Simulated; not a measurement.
# Rh5Dy, r2SCAN: a self-consistent calculation at fixed positions

Program: an electronic-structure code (development build), plane waves with its own PAW datasets. The cell is strained, with displaced atoms. It was generated, and needn't be a real material.

## Input

Lengths are in Å, energies in eV and positions fractional. Keys for the starting density, mixing and convergence are left out.

```yaml
crystal:
  lattice:
    - [2.598586, 4.529972, 0.021061]
    - [-2.598668, 4.53002, -0.00147]
    - [0.018808, 0.009442, 4.348831]
  atoms:
    - { symbol: Rh, position: [0.334669, 0.337198, 0.98773] }
    - { symbol: Rh, position: [0.668059, 0.653825, 0.001322] }
    - { symbol: Dy, position: [0.989411, 0.995814, 0.991884] }
    - { symbol: Rh, position: [0.503994, 0.503367, 0.49389] }
    - { symbol: Rh, position: [0.505769, 0.008915, 0.502941] }
    - { symbol: Rh, position: [0.9983, 0.503495, 0.516414] }
kpoints:
  mp_grid: { grid: [4, 4, 4], shift: [0.0, 0.5, 0.0] }
magnetization:
  spin_polarized: false
scf:
  occupations: { method: cold, width: 0.0509 }
  lower_state_search: standard
hamiltonian:
  pseudopotentials: { kind: paw }
  xc: r2scan
basis:
  ecutwfc: 500
```

## Result

- Free energy: -42691.3279 eV per cell, -7115.2213 eV per atom (its zero depends on the PAW datasets)
- Energy extrapolated to zero smearing: -42691.3278 eV per cell
- Valence electrons: 105
- k-points at the start of the run: 32
- Spin: not polarised

Electrons near each atom are the smooth valence density's integral over a sphere (radii in Å: Rh 1.40, Dy 1.40). The spheres may overlap, only waves up to 11 Å⁻¹ are summed, and the values aren't ionic charges.

| Atom | Electrons |
|---|---|
| Rh 1 | 16.38 |
| Rh 2 | 16.38 |
| Dy 3 | 17.76 |
| Rh 4 | 16.44 |
| Rh 5 | 16.41 |
| Rh 6 | 16.43 |

Long-wave Fourier components of the smooth valence density, as its integral over the cell times exp(-iG·r), in electrons:

| h k l | d, Å | Re | Im |
|---|---|---|---|
| 1 1 0 | 4.530 | -10.4 | 2.02 |
| 0 1 0 | 4.508 | -12.8 | -0.18 |
| 1 0 0 | 4.508 | -11.6 | 2.16 |
| 0 0 1 | 4.349 | 2.10 | 2.85 |
| 1 0 1 | 3.145 | 13.7 | 1.84 |
| 1 1 1 | 3.144 | 12.9 | -1.13 |
| 0 1 -1 | 3.138 | 11.1 | 0.42 |
| 1 1 -1 | 3.130 | 14.7 | 1.83 |
| 0 1 1 | 3.122 | 12.6 | -0.07 |
| 1 0 -1 | 3.115 | 12.1 | -1.43 |
| 1 2 0 | 2.611 | 20.4 | 3.96 |
| 2 1 0 | 2.611 | 20.3 | 1.48 |
| 1 -1 0 | 2.599 | 20.3 | -0.77 |
| 2 2 0 | 2.265 | 24.0 | -0.91 |

This state isn't known to be the ground state.
